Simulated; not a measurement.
# B4Ir4Eu2, PBE: a self-consistent calculation at fixed positions

Program: an electronic-structure code (development build), plane waves with its own PAW datasets. The cell is strained, with displaced atoms. It was generated, and needn't be a real material.

## Input

Lengths are in Å, energies in eV and positions fractional. Keys for the starting density, mixing and convergence are left out.

```yaml
crystal:
  lattice:
    - [-0.072579, 4.718985, 3.018279]
    - [-0.073312, -4.864748, 3.244729]
    - [5.421058, 0.0733, -3.260947]
  atoms:
    - { symbol: B, position: [0.674285, 0.77764, 0.245908] }
    - { symbol: B, position: [0.039694, 0.445246, 0.250691] }
    - { symbol: B, position: [0.305916, 0.206034, 0.766372] }
    - { symbol: B, position: [0.976836, 0.559149, 0.759547] }
    - { symbol: Ir, position: [0.747813, 0.489942, 0.964869] }
    - { symbol: Ir, position: [0.010603, 0.768533, 0.50456] }
    - { symbol: Ir, position: [0.25883, 0.504906, 0.000599] }
    - { symbol: Ir, position: [0.984521, 0.244513, 0.489187] }
    - { symbol: Eu, position: [0.384144, 0.148636, 0.256785] }
    - { symbol: Eu, position: [0.607611, 0.885083, 0.751915] }
kpoints:
  mp_grid: { grid: [4, 4, 4], shift: [0.0, 0.5, 0.5] }
magnetization:
  spin_polarized: false
scf:
  occupations: { method: fermi_dirac }
  lower_state_search: "off"
hamiltonian:
  pseudopotentials: { kind: paw }
  xc: pbe
basis:
  ecutwfc: 420
```

## Result

- Free energy: -65890.7524 eV per cell, -6589.0752 eV per atom (its zero depends on the PAW datasets)
- Energy extrapolated to zero smearing: -65889.8669 eV per cell
- Valence electrons: 114
- k-points at the start of the run: 32
- Spin: not polarised

Electrons near each atom are the smooth valence density's integral over a sphere (radii in Å: B 1.15, Ir 1.40, Eu 1.40). The spheres may overlap, only waves up to 11 Å⁻¹ are summed, and the values aren't ionic charges.

| Atom | Electrons |
|---|---|
| B 1 | 3.11 |
| B 2 | 2.86 |
| B 3 | 3.19 |
| B 4 | 3.13 |
| Ir 5 | 16.29 |
| Ir 6 | 16.20 |
| Ir 7 | 16.46 |
| Ir 8 | 16.19 |
| Eu 9 | 14.69 |
| Eu 10 | 14.71 |

Long-wave Fourier components of the smooth valence density, as its integral over the cell times exp(-iG·r), in electrons:

| h k l | d, Å | Re | Im |
|---|---|---|---|
| 0 0 1 | 5.344 | -0.32 | 2.51 |
| 0 1 -1 | 4.863 | -11.7 | 0.72 |
| 1 -1 0 | 4.788 | -1.80 | 0.03 |
| 0 1 0 | 4.711 | -10.6 | -2.31 |
| 1 0 -1 | 4.696 | -11.0 | 0.35 |
| 1 0 0 | 4.552 | 8.52 | -0.39 |
| 1 -1 -1 | 3.569 | 14.1 | 3.85 |
| 1 -1 1 | 3.563 | -14.2 | -2.21 |
| 1 1 -1 | 3.126 | -4.33 | 0.35 |
| 0 1 -2 | 3.021 | -31.6 | 4.69 |
| 1 0 -2 | 2.982 | 35.7 | -0.17 |
| 0 1 1 | 2.913 | -33.6 | -0.41 |
| 1 0 1 | 2.872 | -31.5 | -0.79 |
| 1 -2 1 | 2.812 | 1.54 | -0.30 |

This state isn't known to be the ground state.
